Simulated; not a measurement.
# BaRuF4, revPBE0: a self-consistent calculation at fixed positions

Program: an electronic-structure code (development build), plane waves with its own PAW datasets. The cell is a known structure type with other elements put in, at an estimated volume. It was generated, and needn't be a real material.

## Input

Lengths are in Å, energies in eV and positions fractional. Keys for the starting density, mixing and convergence are left out.

```yaml
crystal:
  lattice:
    - [3.56735, 0.0, 0.0]
    - [0.0, 3.56735, 0.0]
    - [0.0, 0.0, 6.148819]
  atoms:
    - { symbol: Ba, position: [0.5, 0.5, 0.5] }
    - { symbol: Ru, position: [0.0, 0.0, 0.0] }
    - { symbol: F, position: [0.5, 0.0, 0.0] }
    - { symbol: F, position: [0.0, 0.5, 0.0] }
    - { symbol: F, position: [0.0, 0.0, 0.277] }
    - { symbol: F, position: [0.0, 0.0, 0.723] }
kpoints:
  mp_grid: { grid: [3, 3, 2], shift: [0, 0, 0] }
magnetization:
  spin_polarized: false
scf:
  occupations: { method: fermi_dirac }
hamiltonian:
  pseudopotentials: { kind: paw }
  xc: revpbe0
basis:
  ecutwfc: 420
```

## Result

The hybrid ran on the mesh above. Its free energy and density were then corrected to a 5×5×3 mesh, by adding the change that a revPBE run showed between the two meshes.

- Free energy: -15075.4821 eV per cell, -2512.5804 eV per atom (its zero depends on the PAW datasets)
- Valence electrons: 54
- k-points at the start of the run: 6
- Spin: not polarised

Electrons near each atom are the smooth valence density's integral over a sphere (radii in Å: Ba 1.40, Ru 1.40, F 0.96). The spheres may overlap, only waves up to 11 Å⁻¹ are summed, and the values aren't ionic charges.

| Atom | Electrons |
|---|---|
| Ba 1 | 7.40 |
| Ru 2 | 18.68 |
| F 3 | 7.07 |
| F 4 | 7.07 |
| F 5 | 6.99 |
| F 6 | 6.99 |

Long-wave Fourier components of the smooth valence density, as its integral over the cell times exp(-iG·r), in electrons:

| h k l | d, Å | Re | Im |
|---|---|---|---|
| 0 0 1 | 6.149 | 17.7 | 0.00 |
| 0 1 0 | 3.567 | 18.5 | 0.00 |
| 1 0 0 | 3.567 | 18.5 | 0.00 |
| 0 1 1 | 3.086 | 11.6 | 0.00 |
| 0 1 -1 | 3.086 | 11.6 | 0.00 |
| 1 0 1 | 3.086 | 11.6 | 0.00 |
| 1 0 -1 | 3.086 | 11.6 | 0.00 |
| 0 0 2 | 3.074 | 14.3 | 0.00 |
| 1 1 0 | 2.522 | 10.4 | 0.00 |
| 1 -1 0 | 2.522 | 10.4 | 0.00 |
| 1 1 1 | 2.334 | -5.26 | 0.00 |
| 1 1 -1 | 2.334 | -5.26 | 0.00 |
| 1 -1 1 | 2.334 | -5.26 | 0.00 |
| 1 -1 -1 | 2.334 | -5.26 | 0.00 |

This state isn't known to be the ground state.
